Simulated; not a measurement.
# In4P4, r2SCAN: a self-consistent calculation at fixed positions

Program: an electronic-structure code (development build), plane waves with its own PAW datasets. The cell is disordered. It was generated, and needn't be a real material.

## Input

Lengths are in Å, energies in eV and positions fractional. Keys for the starting density, mixing and convergence are left out.

```yaml
crystal:
  lattice:
    - [6.2725, 0.841494, -0.593166]
    - [0.129504, 6.565614, -0.106469]
    - [-0.016814, 0.217451, 5.498063]
  atoms:
    - { symbol: In, position: [0.605295, 0.234653, 0.431469] }
    - { symbol: In, position: [0.371458, 0.419814, 0.898544] }
    - { symbol: In, position: [0.096218, 0.846541, 0.071954] }
    - { symbol: In, position: [0.759823, 0.746331, 0.615111] }
    - { symbol: P, position: [0.770564, 0.561842, 0.129795] }
    - { symbol: P, position: [0.948064, 0.268609, 0.831422] }
    - { symbol: P, position: [0.222517, 0.002248, 0.570803] }
    - { symbol: P, position: [0.535429, 0.957952, 0.017706] }
kpoints:
  mp_grid: { grid: [3, 3, 4], shift: [0.0, 0.5, 0.5] }
magnetization:
  spin_polarized: false
scf:
  occupations: { method: fermi_dirac, width: 0.0312 }
  lower_state_search: "off"
hamiltonian:
  pseudopotentials: { kind: paw }
  xc: r2scan
basis:
  ecutwfc: 500
```

## Result

- Free energy: -25479.7574 eV per cell, -3184.9697 eV per atom (its zero depends on the PAW datasets)
- Energy extrapolated to zero smearing: -25479.7503 eV per cell
- Valence electrons: 72
- k-points at the start of the run: 18
- Spin: not polarised

Electrons near each atom are the smooth valence density's integral over a sphere (radii in Å: In 1.40, P 1.39). The spheres may overlap, only waves up to 11 Å⁻¹ are summed, and the values aren't ionic charges.

| Atom | Electrons |
|---|---|
| In 1 | 11.26 |
| In 2 | 11.26 |
| In 3 | 11.25 |
| In 4 | 11.25 |
| P 5 | 4.09 |
| P 6 | 4.06 |
| P 7 | 3.97 |
| P 8 | 4.04 |

Long-wave Fourier components of the smooth valence density, as its integral over the cell times exp(-iG·r), in electrons:

| h k l | d, Å | Re | Im |
|---|---|---|---|
| 0 1 0 | 6.486 | 1.13 | 2.36 |
| 1 0 0 | 6.252 | -5.52 | 5.71 |
| 0 0 1 | 5.476 | 5.12 | 6.00 |
| 1 1 0 | 4.900 | 3.62 | 12.7 |
| 1 0 -1 | 4.330 | 5.98 | -16.1 |
| 0 1 1 | 4.264 | -4.96 | -0.22 |
| 1 -1 0 | 4.186 | 9.35 | -16.0 |
| 0 1 -1 | 4.108 | -3.62 | 10.1 |
| 1 0 1 | 3.937 | 6.63 | -17.8 |
| 1 1 -1 | 3.739 | 7.44 | 10.3 |
| 1 1 1 | 3.570 | 8.71 | -6.06 |
| 1 -1 -1 | 3.478 | 12.6 | -8.68 |
| 0 2 0 | 3.243 | -11.2 | 12.4 |
| 1 -1 1 | 3.192 | -5.83 | 14.0 |

This state isn't known to be the ground state.
